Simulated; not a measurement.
# Mg2C2O6, PBE: a self-consistent calculation at fixed positions

Program: an electronic-structure code (development build), plane waves with its own PAW datasets. The cell matches entry 9010226 of the Crystallography Open Database, at 1.026 times its volume per atom.

## Input

Lengths are in Å, energies in eV and positions fractional. Keys for the starting density, mixing and convergence are left out.

```yaml
crystal:
  lattice:
    - [2.336468, 4.04688, 0.0]
    - [-2.336468, 4.04688, 0.0]
    - [0.0, -2.697917, 5.048646]
  atoms:
    - { symbol: Mg, position: [0.0, 0.0, 0.0] }
    - { symbol: Mg, position: [0.5, 0.5, 0.5] }
    - { symbol: C, position: [0.25, 0.25, 0.75] }
    - { symbol: C, position: [0.75, 0.75, 0.25] }
    - { symbol: O, position: [0.529, 0.971, 0.75] }
    - { symbol: O, position: [0.25, 0.529, 0.75] }
    - { symbol: O, position: [0.971, 0.25, 0.75] }
    - { symbol: O, position: [0.471, 0.029, 0.25] }
    - { symbol: O, position: [0.75, 0.471, 0.25] }
    - { symbol: O, position: [0.029, 0.75, 0.25] }
kpoints:
  mp_grid: { grid: [5, 5, 4], shift: [0.5, 0.5, 0.5] }
magnetization:
  spin_polarized: false
scf:
  occupations: { method: fermi_dirac }
  lower_state_search: "off"
hamiltonian:
  pseudopotentials: { kind: paw }
  xc: pbe
basis:
  ecutwfc: 420
```

## Result

- Free energy: -7759.5935 eV per cell, -775.9593 eV per atom (its zero depends on the PAW datasets)
- Energy extrapolated to zero smearing: -7759.5935 eV per cell
- Valence electrons: 64
- k-points at the start of the run: 30
- Spin: not polarised

Electrons near each atom are the smooth valence density's integral over a sphere (radii in Å: Mg 1.40, C 1.06, O 0.95). The spheres may overlap, only waves up to 11 Å⁻¹ are summed, and the values aren't ionic charges.

| Atom | Electrons |
|---|---|
| Mg 1 | 9.43 |
| Mg 2 | 9.43 |
| C 3 | 5.75 |
| C 4 | 5.75 |
| O 5 | 5.98 |
| O 6 | 5.98 |
| O 7 | 5.98 |
| O 8 | 5.98 |
| O 9 | 5.98 |
| O 10 | 5.98 |

Long-wave Fourier components of the smooth valence density, as its integral over the cell times exp(-iG·r), in electrons:

| h k l | d, Å | Re | Im |
|---|---|---|---|
| 1 0 -1 | 3.569 | 4.21 | 0.00 |
| 0 1 -1 | 3.569 | 4.21 | 0.00 |
| 1 1 0 | 3.569 | 4.21 | 0.00 |
| 0 1 1 | 2.765 | 22.6 | 0.00 |
| 1 0 1 | 2.765 | 22.6 | 0.00 |
| 1 1 -2 | 2.765 | 22.6 | 0.00 |
| 0 0 2 | 2.524 | -13.9 | 0.00 |
| 1 -1 0 | 2.337 | 5.91 | 0.00 |
| 2 1 -1 | 2.337 | 5.91 | 0.00 |
| 1 2 -1 | 2.337 | 5.91 | 0.00 |
| 1 -1 1 | 2.120 | -15.3 | 0.00 |
| 1 -1 -1 | 2.120 | 15.3 | 0.00 |
| 2 1 0 | 2.120 | 15.3 | 0.00 |
| 2 1 -2 | 2.120 | -15.3 | 0.00 |

This state isn't known to be the ground state.
